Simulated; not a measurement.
# Rh4Pr2, r2SCAN: a self-consistent calculation at fixed positions

Program: an electronic-structure code (development build), plane waves with its own PAW datasets. The cell matches entry 1538206 of the Crystallography Open Database, at 1.037 times its volume per atom.

## Input

Lengths are in Å, energies in eV and positions fractional. Keys for the starting density, mixing and convergence are left out.

```yaml
crystal:
  lattice:
    - [0.0, 3.837716, 3.837716]
    - [3.837716, 0.0, 3.837716]
    - [3.837716, 3.837716, 0.0]
  atoms:
    - { symbol: Rh, position: [0.625, 0.625, 0.625] }
    - { symbol: Rh, position: [0.125, 0.625, 0.625] }
    - { symbol: Rh, position: [0.625, 0.625, 0.125] }
    - { symbol: Rh, position: [0.625, 0.125, 0.625] }
    - { symbol: Pr, position: [0.0, 0.0, 0.0] }
    - { symbol: Pr, position: [0.25, 0.25, 0.25] }
kpoints:
  mp_grid: { grid: [4, 4, 4], shift: [0.0, 0.0, 0.0] }
magnetization:
  spin_polarized: false
scf:
  occupations: { method: fermi_dirac }
  lower_state_search: standard
hamiltonian:
  pseudopotentials: { kind: paw }
  xc: r2scan
basis:
  ecutwfc: 500
```

## Result

- Free energy: -39560.4118 eV per cell, -6593.4020 eV per atom (its zero depends on the PAW datasets)
- Energy extrapolated to zero smearing: -39560.1116 eV per cell
- Valence electrons: 94
- k-points at the start of the run: 8
- Spin: not polarised

Electrons near each atom are the smooth valence density's integral over a sphere (radii in Å: Rh 1.40, Pr 1.40). The spheres may overlap, only waves up to 11 Å⁻¹ are summed, and the values aren't ionic charges.

| Atom | Electrons |
|---|---|
| Rh 1 | 16.32 |
| Rh 2 | 16.32 |
| Rh 3 | 16.32 |
| Rh 4 | 16.32 |
| Pr 5 | 10.47 |
| Pr 6 | 10.47 |

Long-wave Fourier components of the smooth valence density, as its integral over the cell times exp(-iG·r), in electrons:

| h k l | d, Å | Re | Im |
|---|---|---|---|
| 0 0 1 | 4.431 | -10.8 | 10.8 |
| 0 1 0 | 4.431 | -10.8 | 10.8 |
| 1 0 0 | 4.431 | -10.8 | 10.8 |
| 1 1 1 | 4.431 | -10.8 | -10.8 |
| 0 1 -1 | 2.714 | 9.36 | 0.00 |
| 1 0 -1 | 2.714 | 9.36 | 0.00 |
| 1 1 2 | 2.714 | 9.36 | 0.00 |
| 1 2 1 | 2.714 | 9.36 | 0.00 |
| 1 -1 0 | 2.714 | 9.36 | 0.00 |
| 2 1 1 | 2.714 | 9.36 | 0.00 |
| 0 1 2 | 2.314 | 15.1 | 15.1 |
| 0 2 1 | 2.314 | 15.1 | 15.1 |
| 1 0 2 | 2.314 | 15.1 | 15.1 |
| 1 1 -1 | 2.314 | 15.1 | -15.1 |

This state isn't known to be the ground state.
